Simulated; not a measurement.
# Ru3Se2Pb2, PBEsol: a self-consistent calculation at fixed positions

Program: an electronic-structure code (development build), plane waves with its own PAW datasets. The cell is a known structure type with other elements put in, at an estimated volume. It was generated, and needn't be a real material.

## Input

Lengths are in Å, energies in eV and positions fractional. Keys for the starting density, mixing and convergence are left out.

```yaml
crystal:
  lattice:
    - [2.85636, 4.947355, 0.0]
    - [-2.85636, 4.947355, 0.0]
    - [0.0, -3.298237, 4.843408]
  atoms:
    - { symbol: Ru, position: [0.0, 0.0, 0.5] }
    - { symbol: Ru, position: [0.5, 0.0, 0.5] }
    - { symbol: Ru, position: [0.0, 0.5, 0.5] }
    - { symbol: Se, position: [0.2809, 0.2809, 0.8427] }
    - { symbol: Se, position: [0.7191, 0.7191, 0.1573] }
    - { symbol: Pb, position: [0.5, 0.5, 0.5] }
    - { symbol: Pb, position: [0.0, 0.0, 0.0] }
kpoints:
  mp_grid: { grid: [4, 4, 4], shift: [0.0, 0.0, 0.5] }
magnetization:
  spin_polarized: false
scf:
  occupations: { method: fermi_dirac, width: 0.0116 }
  lower_state_search: "off"
hamiltonian:
  pseudopotentials: { kind: paw }
  xc: pbesol
basis:
  ecutwfc: 420
```

## Result

- Free energy: -51807.1563 eV per cell, -7401.0223 eV per atom (its zero depends on the PAW datasets)
- Energy extrapolated to zero smearing: -51807.1533 eV per cell
- Valence electrons: 108
- k-points at the start of the run: 10
- Spin: not polarised

Electrons near each atom are the smooth valence density's integral over a sphere (radii in Å: Ru 1.40, Se 1.40, Pb 1.40). The spheres may overlap, only waves up to 11 Å⁻¹ are summed, and the values aren't ionic charges.

| Atom | Electrons |
|---|---|
| Ru 1 | 15.37 |
| Ru 2 | 15.37 |
| Ru 3 | 15.37 |
| Se 4 | 15.46 |
| Se 5 | 15.46 |
| Pb 6 | 12.11 |
| Pb 7 | 12.00 |

Long-wave Fourier components of the smooth valence density, as its integral over the cell times exp(-iG·r), in electrons:

| h k l | d, Å | Re | Im |
|---|---|---|---|
| 0 0 1 | 4.843 | -24.2 | 0.00 |
| 1 1 -1 | 4.683 | 7.69 | 0.00 |
| 0 1 0 | 4.683 | 7.69 | 0.00 |
| 1 0 0 | 4.683 | 7.69 | 0.00 |
| 0 1 -1 | 4.089 | -16.3 | 0.00 |
| 1 0 -1 | 4.089 | -16.3 | 0.00 |
| 1 1 0 | 4.089 | -16.3 | 0.00 |
| 1 1 -2 | 2.928 | 20.3 | 0.00 |
| 0 1 1 | 2.928 | 20.3 | 0.00 |
| 1 0 1 | 2.928 | 20.3 | 0.00 |
| 1 2 -1 | 2.856 | 25.8 | 0.00 |
| 1 -1 0 | 2.856 | 25.8 | 0.00 |
| 2 1 -1 | 2.856 | 25.8 | 0.00 |
| 0 1 -2 | 2.506 | -7.91 | 0.00 |

This state isn't known to be the ground state.
